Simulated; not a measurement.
# Rh3Ce, a composed functional: a self-consistent calculation at fixed positions

Program: an electronic-structure code (development build), plane waves with its own PAW datasets. The cell is strained, with displaced atoms. It was generated, and needn't be a real material.

## Input

Lengths are in Å, energies in eV and positions fractional. Keys for the starting density, mixing and convergence are left out.

```yaml
crystal:
  lattice:
    - [3.987854, -0.031186, 0.054914]
    - [-0.031186, 4.054475, -0.046914]
    - [0.054914, -0.046914, 3.854649]
  atoms:
    - { symbol: Rh, position: [0.99834, 0.50323, 0.499045] }
    - { symbol: Rh, position: [0.502865, 0.003248, 0.502925] }
    - { symbol: Rh, position: [0.50305, 0.499515, 0.994796] }
    - { symbol: Ce, position: [0.990006, 0.018375, 0.011261] }
kpoints:
  mp_grid: { grid: [5, 5, 5], shift: [0.5, 0.0, 0.5] }
magnetization:
  spin_polarized: false
scf:
  occupations: { method: fermi_dirac }
  lower_state_search: standard
hamiltonian:
  pseudopotentials: { kind: paw }
  xc: { exchange: r2scan, correlation: pbe }
basis:
  ecutwfc: 500
```

## Result

- Free energy: -25835.7627 eV per cell, -6458.9407 eV per atom (its zero depends on the PAW datasets)
- Energy extrapolated to zero smearing: -25835.7152 eV per cell
- Valence electrons: 63
- k-points at the start of the run: 63
- Spin: not polarised

Electrons near each atom are the smooth valence density's integral over a sphere (radii in Å: Rh 1.40, Ce 1.40). The spheres may overlap, only waves up to 11 Å⁻¹ are summed, and the values aren't ionic charges.

| Atom | Electrons |
|---|---|
| Rh 1 | 16.49 |
| Rh 2 | 16.51 |
| Rh 3 | 16.48 |
| Ce 4 | 9.79 |

Long-wave Fourier components of the smooth valence density, as its integral over the cell times exp(-iG·r), in electrons:

| h k l | d, Å | Re | Im |
|---|---|---|---|
| 0 1 0 | 4.053 | -6.23 | -0.85 |
| 1 0 0 | 3.986 | -6.22 | 1.05 |
| 0 0 1 | 3.853 | -6.25 | 0.11 |
| 1 -1 0 | 2.864 | -6.22 | 0.18 |
| 0 1 -1 | 2.826 | -6.15 | -0.13 |
| 1 1 0 | 2.821 | -6.14 | 0.11 |
| 1 0 1 | 2.809 | -6.15 | -0.70 |
| 0 1 1 | 2.760 | -6.17 | -0.84 |
| 1 0 -1 | 2.733 | -6.14 | 0.98 |
| 1 -1 1 | 2.340 | 27.4 | 0.53 |
| 1 1 1 | 2.280 | 26.4 | -0.64 |
| 1 1 -1 | 2.272 | 26.3 | -0.64 |
| 1 -1 -1 | 2.259 | 26.0 | 0.47 |
| 0 2 0 | 2.027 | 21.8 | -0.84 |

This state isn't known to be the ground state.
